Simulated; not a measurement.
# KNbO3, r2SCAN: a self-consistent calculation at fixed positions

Program: an electronic-structure code (development build), plane waves with its own PAW datasets. The cell is a known structure type with other elements put in, at an estimated volume. It was generated, and needn't be a real material.

## Input

Lengths are in Å, energies in eV and positions fractional. Keys for the starting density, mixing and convergence are left out.

```yaml
crystal:
  lattice:
    - [4.08664735, 0.0, 0.0]
    - [0.0, 4.08664735, 0.0]
    - [0.0, 0.0, 4.08664735]
  atoms:
    - { symbol: K, position: [0.5, 0.5, 0.5] }
    - { symbol: Nb, position: [0.0, 0.0, 0.0] }
    - { symbol: O, position: [0.0, 0.0, 0.5] }
    - { symbol: O, position: [0.5, 0.0, 0.0] }
    - { symbol: O, position: [0.0, 0.5, 0.0] }
kpoints:
  mp_grid: { grid: [5, 5, 5], shift: [0.0, 0.0, 0.0] }
magnetization:
  spin_polarized: false
scf:
  occupations: { method: fermi_dirac }
  lower_state_search: "off"
hamiltonian:
  pseudopotentials: { kind: paw }
  xc: r2scan
basis:
  ecutwfc: 500
```

## Result

- Free energy: -7817.7272 eV per cell, -1563.5454 eV per atom (its zero depends on the PAW datasets)
- Energy extrapolated to zero smearing: -7817.7272 eV per cell
- Valence electrons: 40
- k-points at the start of the run: 10
- Spin: not polarised

Electrons near each atom are the smooth valence density's integral over a sphere (radii in Å: K 1.40, Nb 1.40, O 0.95). The spheres may overlap, only waves up to 11 Å⁻¹ are summed, and the values aren't ionic charges.

| Atom | Electrons |
|---|---|
| K 1 | 7.89 |
| Nb 2 | 11.54 |
| O 3 | 5.73 |
| O 4 | 5.73 |
| O 5 | 5.73 |

Long-wave Fourier components of the smooth valence density, as its integral over the cell times exp(-iG·r), in electrons:

| h k l | d, Å | Re | Im |
|---|---|---|---|
| 0 0 1 | 4.087 | 7.41 | 0.00 |
| 0 1 0 | 4.087 | 7.41 | 0.00 |
| 1 0 0 | 4.087 | 7.41 | 0.00 |
| 0 1 1 | 2.890 | 6.71 | 0.00 |
| 0 1 -1 | 2.890 | 6.71 | 0.00 |
| 1 0 1 | 2.890 | 6.71 | 0.00 |
| 1 0 -1 | 2.890 | 6.71 | 0.00 |
| 1 1 0 | 2.890 | 6.71 | 0.00 |
| 1 -1 0 | 2.890 | 6.71 | 0.00 |
| 1 1 1 | 2.359 | -10.1 | 0.00 |
| 1 1 -1 | 2.359 | -10.1 | 0.00 |
| 1 -1 1 | 2.359 | -10.1 | 0.00 |
| 1 -1 -1 | 2.359 | -10.1 | 0.00 |
| 0 0 2 | 2.043 | 16.3 | 0.00 |

This state isn't known to be the ground state.
